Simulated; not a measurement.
# Rb2TeBr6, PBE: a self-consistent calculation at fixed positions

Program: an electronic-structure code (development build), plane waves with its own PAW datasets. The cell is a known structure type with other elements put in, at an estimated volume. It was generated, and needn't be a real material.

## Input

Lengths are in Å, energies in eV and positions fractional. Keys for the starting density, mixing and convergence are left out.

```yaml
crystal:
  lattice:
    - [0.0, 5.438488, 5.438488]
    - [5.438488, 0.0, 5.438488]
    - [5.438488, 5.438488, 0.0]
  atoms:
    - { symbol: Rb, position: [0.25, 0.25, 0.25] }
    - { symbol: Rb, position: [0.75, 0.75, 0.75] }
    - { symbol: Te, position: [0.0, 0.0, 0.0] }
    - { symbol: Br, position: [0.76, 0.24, 0.24] }
    - { symbol: Br, position: [0.24, 0.76, 0.24] }
    - { symbol: Br, position: [0.24, 0.76, 0.76] }
    - { symbol: Br, position: [0.76, 0.24, 0.76] }
    - { symbol: Br, position: [0.24, 0.24, 0.76] }
    - { symbol: Br, position: [0.76, 0.76, 0.24] }
kpoints:
  mp_grid: { grid: [3, 3, 3], shift: [0.0, 0.0, 0.0] }
magnetization:
  spin_polarized: false
scf:
  occupations: { method: gaussian, width: 0.0225 }
  lower_state_search: "off"
hamiltonian:
  pseudopotentials: { kind: paw }
  xc: pbe
total_charge: 2
basis:
  ecutwfc: 420
```

## Result

- Free energy: -30228.0112 eV per cell, -3358.6679 eV per atom (its zero depends on the PAW datasets)
- Energy extrapolated to zero smearing: -30228.0102 eV per cell
- Valence electrons: 74
- k-points at the start of the run: 4
- Spin: not polarised

Electrons near each atom are the smooth valence density's integral over a sphere (radii in Å: Rb 1.40, Te 1.40, Br 1.40). The spheres may overlap, only waves up to 11 Å⁻¹ are summed, and the values aren't ionic charges.

| Atom | Electrons |
|---|---|
| Rb 1 | 7.40 |
| Rb 2 | 7.40 |
| Te 3 | 13.86 |
| Br 4 | 5.93 |
| Br 5 | 5.93 |
| Br 6 | 5.93 |
| Br 7 | 5.93 |
| Br 8 | 5.93 |
| Br 9 | 5.93 |

Long-wave Fourier components of the smooth valence density, as its integral over the cell times exp(-iG·r), in electrons:

| h k l | d, Å | Re | Im |
|---|---|---|---|
| 0 1 0 | 6.280 | 15.8 | 0.00 |
| 1 0 0 | 6.280 | 15.8 | 0.00 |
| 0 0 1 | 6.280 | 15.8 | 0.00 |
| 1 1 1 | 6.280 | 15.8 | 0.00 |
| 0 1 1 | 5.439 | 9.93 | 0.00 |
| 1 0 1 | 5.439 | 9.93 | 0.00 |
| 1 1 0 | 5.439 | 9.93 | 0.00 |
| 0 1 -1 | 3.846 | 13.6 | 0.00 |
| 1 0 -1 | 3.846 | 13.6 | 0.00 |
| 1 1 2 | 3.846 | 13.6 | 0.00 |
| 1 2 1 | 3.846 | 13.6 | 0.00 |
| 1 -1 0 | 3.846 | 13.6 | 0.00 |
| 2 1 1 | 3.846 | 13.6 | 0.00 |
| 0 2 1 | 3.280 | 9.41 | 0.00 |

This state isn't known to be the ground state.
